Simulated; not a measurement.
# MnS, a composed functional: a self-consistent calculation at fixed positions

Program: an electronic-structure code (development build), plane waves with its own PAW datasets. The cell matches entry 1011382 of the Crystallography Open Database, at 1.007 times its volume per atom.

## Input

Lengths are in Å, energies in eV and positions fractional. Keys for the starting density, mixing and convergence are left out.

```yaml
crystal:
  lattice:
    - [0.0, 2.801638, 2.801638]
    - [2.801638, 0.0, 2.801638]
    - [2.801638, 2.801638, 0.0]
  atoms:
    - { symbol: Mn, position: [0.0, 0.0, 0.0] }
    - { symbol: S, position: [0.25, 0.25, 0.25] }
kpoints:
  mp_grid: { grid: [6, 6, 6], shift: [0.0, 0.0, 0.0] }
magnetization:
  spin_polarized: false
scf:
  occupations: { method: fermi_dirac, width: 0.0945 }
  lower_state_search: "off"
hamiltonian:
  pseudopotentials: { kind: paw }
  xc: { exchange: { rpbe: 0.19, pbe: 0.81 }, correlation: pbe }
basis:
  ecutwfc: 420
```

## Result

- Free energy: -4801.8744 eV per cell, -2400.9372 eV per atom (its zero depends on the PAW datasets)
- Energy extrapolated to zero smearing: -4801.8171 eV per cell
- Valence electrons: 21
- k-points at the start of the run: 16
- Spin: not polarised

Electrons near each atom are the smooth valence density's integral over a sphere (radii in Å: Mn 1.40, S 1.32). The spheres may overlap, only waves up to 11 Å⁻¹ are summed, and the values aren't ionic charges.

| Atom | Electrons |
|---|---|
| Mn 1 | 14.22 |
| S 2 | 5.32 |

Long-wave Fourier components of the smooth valence density, as its integral over the cell times exp(-iG·r), in electrons:

| h k l | d, Å | Re | Im |
|---|---|---|---|
| 0 0 1 | 3.235 | 10.8 | -2.93 |
| 0 1 0 | 3.235 | 10.8 | -2.93 |
| 1 0 0 | 3.235 | 10.8 | -2.93 |
| 1 1 1 | 3.235 | 10.8 | 2.93 |
| 0 1 1 | 2.802 | 7.68 | 0.00 |
| 1 0 1 | 2.802 | 7.68 | 0.00 |
| 1 1 0 | 2.802 | 7.68 | 0.00 |
| 0 1 -1 | 1.981 | 8.21 | 0.00 |
| 1 0 -1 | 1.981 | 8.21 | 0.00 |
| 1 1 2 | 1.981 | 8.21 | 0.00 |
| 1 2 1 | 1.981 | 8.21 | 0.00 |
| 1 -1 0 | 1.981 | 8.21 | 0.00 |
| 2 1 1 | 1.981 | 8.21 | 0.00 |
| 0 1 2 | 1.690 | 6.20 | 0.17 |

This state isn't known to be the ground state.
